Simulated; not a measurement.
# VSe6AgIr2, B3LYP: a self-consistent calculation at fixed positions

Program: an electronic-structure code (development build), plane waves with its own PAW datasets. The cell is a known structure type with other elements put in, at an estimated volume. It was generated, and needn't be a real material.

## Input

Lengths are in Å, energies in eV and positions fractional. Keys for the starting density, mixing and convergence are left out.

```yaml
crystal:
  lattice:
    - [6.241724, 0.0, 0.0]
    - [3.120862, -5.424675, 0.0]
    - [1.989034, 0.0, -6.579708]
  atoms:
    - { symbol: V, position: [0.327, 0.346, 0.0] }
    - { symbol: Se, position: [0.3872, 0.6594, 0.7402] }
    - { symbol: Se, position: [0.9534, 0.6594, 0.2598] }
    - { symbol: Ag, position: [0.668, 0.664, 0.0] }
    - { symbol: Se, position: [0.7231, 0.0476, 0.7484] }
    - { symbol: Se, position: [0.2293, 0.0476, 0.2516] }
    - { symbol: Ir, position: [0.0511, 0.0, 0.8354] }
    - { symbol: Ir, position: [0.9489, 0.0, 0.1646] }
    - { symbol: Se, position: [0.5641, 0.3214, 0.2547] }
    - { symbol: Se, position: [0.1145, 0.3214, 0.7453] }
kpoints:
  mp_grid: { grid: [2, 2, 2], shift: [0, 0, 0] }
magnetization:
  spin_polarized: false
scf:
  occupations: { method: fermi_dirac, width: 0.1274 }
hamiltonian:
  pseudopotentials: { kind: paw }
  xc: b3lyp
basis:
  ecutwfc: 420
```

## Result

The hybrid ran on the mesh above. Its free energy and density were then corrected to a 4×4×3 mesh, by adding the change that a BLYP run showed between the two meshes.

- Free energy: -67290.0884 eV per cell, -6729.0088 eV per atom (its zero depends on the PAW datasets)
- Valence electrons: 162
- k-points at the start of the run: 6
- Spin: not polarised

Electrons near each atom are the smooth valence density's integral over a sphere (radii in Å: V 1.40, Se 1.40, Ag 1.40, Ir 1.40). The spheres may overlap, only waves up to 11 Å⁻¹ are summed, and the values aren't ionic charges.

| Atom | Electrons |
|---|---|
| V 1 | 12.16 |
| Se 2 | 15.43 |
| Se 3 | 15.43 |
| Ag 4 | 17.98 |
| Se 5 | 15.36 |
| Se 6 | 15.36 |
| Ir 7 | 17.06 |
| Ir 8 | 17.06 |
| Se 9 | 15.30 |
| Se 10 | 15.30 |

Long-wave Fourier components of the smooth valence density, as its integral over the cell times exp(-iG·r), in electrons:

| h k l | d, Å | Re | Im |
|---|---|---|---|
| 0 0 1 | 6.580 | 41.2 | 0.00 |
| 0 1 0 | 5.425 | 13.1 | -4.78 |
| 1 0 0 | 5.234 | 13.3 | -4.19 |
| 1 1 0 | 5.234 | 13.3 | 4.19 |
| 1 0 1 | 4.720 | 7.62 | 0.34 |
| 1 1 1 | 4.720 | 7.62 | -0.34 |
| 0 1 1 | 4.186 | 0.39 | 4.19 |
| 0 1 -1 | 4.186 | 0.39 | 4.19 |
| 1 0 -1 | 3.668 | -6.60 | 8.60 |
| 1 1 -1 | 3.668 | -6.60 | -8.60 |
| 0 0 2 | 3.290 | -56.6 | 0.00 |
| 1 0 2 | 3.171 | -15.6 | 12.2 |
| 1 1 2 | 3.171 | -15.6 | -12.2 |
| 1 2 0 | 3.094 | 39.3 | -0.40 |

This state isn't known to be the ground state.
